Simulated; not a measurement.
# Ce4Mn2N6, PBE +U: a self-consistent calculation at fixed positions

Program: an electronic-structure code (development build), plane waves with its own PAW datasets. The cell matches entry 1005058 of the Crystallography Open Database, at 0.971 times its volume per atom.

## Input

Lengths are in Å, energies in eV and positions fractional. Keys for the starting density, mixing and convergence are left out.

```yaml
crystal:
  lattice:
    - [-1.85657562, 1.70535388, 6.16893014]
    - [1.85657562, -1.70535388, 6.16893014]
    - [3.71315124, 3.41070776, -12.33786028]
  atoms:
    - { symbol: Ce, position: [0.35332, 0.35332, 0.0], spin: 1.0 }
    - { symbol: Ce, position: [0.35332, 0.35332, 0.5], spin: -1.0 }
    - { symbol: Ce, position: [0.64668, 0.64668, 0.0], spin: 1.0 }
    - { symbol: Ce, position: [0.64668, 0.64668, 0.5], spin: -1.0 }
    - { symbol: Mn, position: [0.0, 0.0, 0.0], spin: 4.5 }
    - { symbol: Mn, position: [0.0, 0.0, 0.5], spin: -4.5 }
    - { symbol: "N", position: [0.0, 0.5, 0.25], spin: 0.0 }
    - { symbol: "N", position: [0.0, 0.5, 0.75], spin: 0.0 }
    - { symbol: "N", position: [0.1638, 0.1638, 0.0], spin: 0.0 }
    - { symbol: "N", position: [0.1638, 0.1638, 0.5], spin: 0.0 }
    - { symbol: "N", position: [0.8362, 0.8362, 0.0], spin: 0.0 }
    - { symbol: "N", position: [0.8362, 0.8362, 0.5], spin: 0.0 }
kpoints:
  mp_grid: { grid: [6, 5, 4], shift: [0.0, 0.0, 0.5] }
magnetization:
  spin_polarized: true
scf:
  occupations: { method: gaussian, width: 0.2404 }
hamiltonian:
  pseudopotentials: { kind: paw }
  xc: pbe
  hubbard:
    projectors: all-electron-ortho-atomic
    sites:
      - { species: Ce, l: f, u_eff: 2.35 }
      - { species: Mn, l: d, u_eff: 1.12 }
basis:
  ecutwfc: 420
```

## Result

- Free energy: -36413.0971 eV per cell, -3034.4248 eV per atom (its zero depends on the PAW datasets)
- Energy extrapolated to zero smearing: -36412.9786 eV per cell
- Valence electrons: 108
- k-points at the start of the run: 60
- Spin: collinear
- Total spin moment of the cell: about 0.0 μB

Electrons near each atom are the smooth valence density's integral over a sphere (radii in Å: Ce 1.40, Mn 1.40, N 1.02). The spheres may overlap, only waves up to 11 Å⁻¹ are summed, and the values aren't ionic charges. The spin moments are the program's own, from other spheres that don't overlap.

| Atom | Electrons | Spin moment, μB |
|---|---|---|
| Ce 1 | 9.51 | 0.45 |
| Ce 2 | 9.51 | -0.45 |
| Ce 3 | 9.51 | 0.45 |
| Ce 4 | 9.51 | -0.45 |
| Mn 5 | 15.51 | 2.25 |
| Mn 6 | 15.51 | -2.25 |
| N 7 | 5.08 | 0.00 |
| N 8 | 5.08 | 0.00 |
| N 9 | 4.90 | -0.03 |
| N 10 | 4.90 | 0.03 |
| N 11 | 4.90 | -0.03 |
| N 12 | 4.90 | 0.03 |

Long-wave Fourier components of the smooth valence density, as its integral over the cell times exp(-iG·r), in electrons:

| h k l | d, Å | Re | Im |
|---|---|---|---|
| 1 1 -2 | 6.169 | 17.6 | 0.00 |
| 1 0 -2 | 3.556 | 8.78 | 0.00 |
| 0 1 0 | 3.556 | 8.78 | 0.00 |
| 1 0 0 | 3.287 | 23.9 | 0.00 |
| 0 1 -2 | 3.287 | 23.9 | 0.00 |
| 2 2 -4 | 3.084 | 3.92 | 0.00 |
| 2 1 -4 | 2.756 | 14.8 | 0.00 |
| 1 2 -2 | 2.756 | 14.8 | 0.00 |
| 2 1 -2 | 2.625 | 25.7 | 0.00 |
| 1 2 -4 | 2.625 | 25.7 | 0.00 |
| 0 0 2 | 2.512 | 36.7 | 0.00 |
| 1 -1 0 | 2.512 | 36.7 | 0.00 |
| 2 0 -2 | 2.326 | 4.03 | 0.00 |
| 1 1 0 | 2.326 | 4.01 | 0.00 |

This state isn't known to be the ground state. An open f shell has many self-consistent states, and a run often ends in a higher one.
